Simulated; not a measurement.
# H8N4Li4, PBE: a self-consistent calculation at fixed positions

Program: an electronic-structure code (development build), plane waves with its own PAW datasets. The cell is strained, with displaced atoms. It was generated, and needn't be a real material.

## Input

Lengths are in Å, energies in eV and positions fractional. Keys for the starting density, mixing and convergence are left out.

```yaml
crystal:
  lattice:
    - [0.040241, 5.143055, 0.04286]
    - [5.129481, 0.040241, -0.001728]
    - [2.586624, 2.547912, -5.18954]
  atoms:
    - { symbol: H, position: [0.470376, 0.507397, 0.757499] }
    - { symbol: H, position: [0.495782, 0.238595, 0.23962] }
    - { symbol: H, position: [0.75298, 0.723023, 0.763643] }
    - { symbol: H, position: [0.264504, 0.522675, 0.236288] }
    - { symbol: "N", position: [0.359422, 0.350017, 0.770292] }
    - { symbol: "N", position: [0.65774, 0.122211, 0.232318] }
    - { symbol: "N", position: [0.872229, 0.89283, 0.772753] }
    - { symbol: "N", position: [0.112246, 0.636703, 0.228781] }
    - { symbol: Li, position: [0.994326, 0.005765, 0.994078] }
    - { symbol: Li, position: [0.747012, 0.251671, 0.501821] }
    - { symbol: Li, position: [0.495315, 0.999732, 0.996003] }
    - { symbol: Li, position: [0.992605, 0.489981, 0.009148] }
    - { symbol: H, position: [0.301673, 0.42698, 0.628479] }
    - { symbol: H, position: [0.574484, 0.92721, 0.373895] }
    - { symbol: H, position: [0.084856, 0.954085, 0.618827] }
    - { symbol: H, position: [0.048092, 0.708306, 0.369077] }
kpoints:
  mp_grid: { grid: [4, 4, 4], shift: [0.5, 0.0, 0.5] }
magnetization:
  spin_polarized: false
scf:
  occupations: { method: fermi_dirac, width: 0.0125 }
  lower_state_search: "off"
hamiltonian:
  pseudopotentials: { kind: paw }
  xc: pbe
basis:
  ecutwfc: 420
```

## Result

- Free energy: -2489.2034 eV per cell, -155.5752 eV per atom (its zero depends on the PAW datasets)
- Energy extrapolated to zero smearing: -2489.2034 eV per cell
- Valence electrons: 40
- k-points at the start of the run: 32
- Spin: not polarised

Electrons near each atom are the smooth valence density's integral over a sphere (radii in Å: H 0.66, N 1.02, Li 1.40). The spheres may overlap, only waves up to 11 Å⁻¹ are summed, and the values aren't ionic charges.

| Atom | Electrons |
|---|---|
| H 1 | 1.11 |
| H 2 | 0.98 |
| H 3 | 0.83 |
| H 4 | 1.06 |
| N 5 | 5.37 |
| N 6 | 5.31 |
| N 7 | 5.12 |
| N 8 | 5.29 |
| Li 9 | 3.30 |
| Li 10 | 2.87 |
| Li 11 | 3.04 |
| Li 12 | 3.06 |
| H 13 | 1.04 |
| H 14 | 1.05 |
| H 15 | 0.87 |
| H 16 | 0.94 |

Long-wave Fourier components of the smooth valence density, as its integral over the cell times exp(-iG·r), in electrons:

| h k l | d, Å | Re | Im |
|---|---|---|---|
| 0 0 1 | 5.210 | 5.29 | -0.01 |
| 1 0 0 | 4.642 | 2.50 | 1.96 |
| 0 1 1 | 4.603 | 2.64 | 1.86 |
| 0 1 0 | 4.600 | 2.48 | -2.11 |
| 1 0 1 | 4.581 | 2.85 | -2.05 |
| 1 1 1 | 3.660 | -2.82 | 0.60 |
| 1 -1 0 | 3.603 | -2.90 | 0.61 |
| 1 1 0 | 3.011 | 0.10 | 16.1 |
| 1 -1 -1 | 2.981 | 0.10 | -16.0 |
| 1 1 2 | 2.979 | -0.23 | -16.1 |
| 1 -1 1 | 2.946 | 0.00 | 16.3 |
| 1 0 -1 | 2.901 | 1.39 | -0.83 |
| 0 1 2 | 2.877 | 1.50 | -0.59 |
| 0 1 -1 | 2.875 | 1.22 | 1.06 |

This state isn't known to be the ground state.
